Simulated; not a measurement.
# Cs2Au2Zr2, r2SCAN: a self-consistent calculation at fixed positions

Program: an electronic-structure code (development build), plane waves with its own PAW datasets. The cell is a known structure type with other elements put in, then strained and with its atoms displaced. It was generated, and needn't be a real material.

## Input

Lengths are in Å, energies in eV and positions fractional. Keys for the starting density, mixing and convergence are left out.

```yaml
crystal:
  lattice:
    - [6.066514, 0.02384, -0.055481]
    - [0.020447, 5.195358, -0.02588]
    - [-0.064065, -0.034844, 6.974051]
  atoms:
    - { symbol: Cs, position: [0.240687, 0.49199, 0.707739] }
    - { symbol: Cs, position: [0.741588, 0.508086, 0.293598] }
    - { symbol: Au, position: [0.994677, 0.006314, 0.998829] }
    - { symbol: Au, position: [0.503466, 0.986031, 0.998162] }
    - { symbol: Zr, position: [0.249601, 0.997398, 0.294617] }
    - { symbol: Zr, position: [0.759384, 0.008567, 0.709137] }
kpoints:
  mp_grid: { grid: [3, 4, 3], shift: [0.0, 0.5, 0.5] }
magnetization:
  spin_polarized: false
scf:
  occupations: { method: methfessel_paxton, width: 0.0438 }
  lower_state_search: "off"
hamiltonian:
  pseudopotentials: { kind: paw }
  xc: r2scan
basis:
  ecutwfc: 500
```

## Result

- Free energy: -46083.2801 eV per cell, -7680.5467 eV per atom (its zero depends on the PAW datasets)
- Energy extrapolated to zero smearing: -46083.2803 eV per cell
- Valence electrons: 80
- k-points at the start of the run: 18
- Spin: not polarised

Electrons near each atom are the smooth valence density's integral over a sphere (radii in Å: Cs 1.40, Au 1.40, Zr 1.40). The spheres may overlap, only waves up to 11 Å⁻¹ are summed, and the values aren't ionic charges.

| Atom | Electrons |
|---|---|
| Cs 1 | 6.70 |
| Cs 2 | 6.70 |
| Au 3 | 18.06 |
| Au 4 | 17.99 |
| Zr 5 | 9.96 |
| Zr 6 | 10.03 |

Long-wave Fourier components of the smooth valence density, as its integral over the cell times exp(-iG·r), in electrons:

| h k l | d, Å | Re | Im |
|---|---|---|---|
| 0 0 1 | 6.973 | 25.5 | 0.41 |
| 1 0 0 | 6.066 | 0.63 | 0.91 |
| 0 1 0 | 5.195 | 38.4 | 0.44 |
| 1 0 -1 | 4.618 | 5.75 | 0.02 |
| 1 0 1 | 4.536 | -6.00 | 1.94 |
| 0 1 -1 | 4.186 | 26.7 | 0.46 |
| 0 1 1 | 4.146 | 28.5 | 1.09 |
| 1 1 0 | 3.961 | 0.52 | -1.11 |
| 1 -1 0 | 3.931 | 0.40 | 2.63 |
| 0 0 2 | 3.486 | 8.16 | 0.85 |
| 1 1 -1 | 3.473 | 20.2 | -0.91 |
| 1 -1 -1 | 3.431 | 20.1 | 2.88 |
| 1 -1 1 | 3.418 | -20.1 | 2.24 |
| 1 1 1 | 3.416 | -20.1 | -0.59 |

This state isn't known to be the ground state.
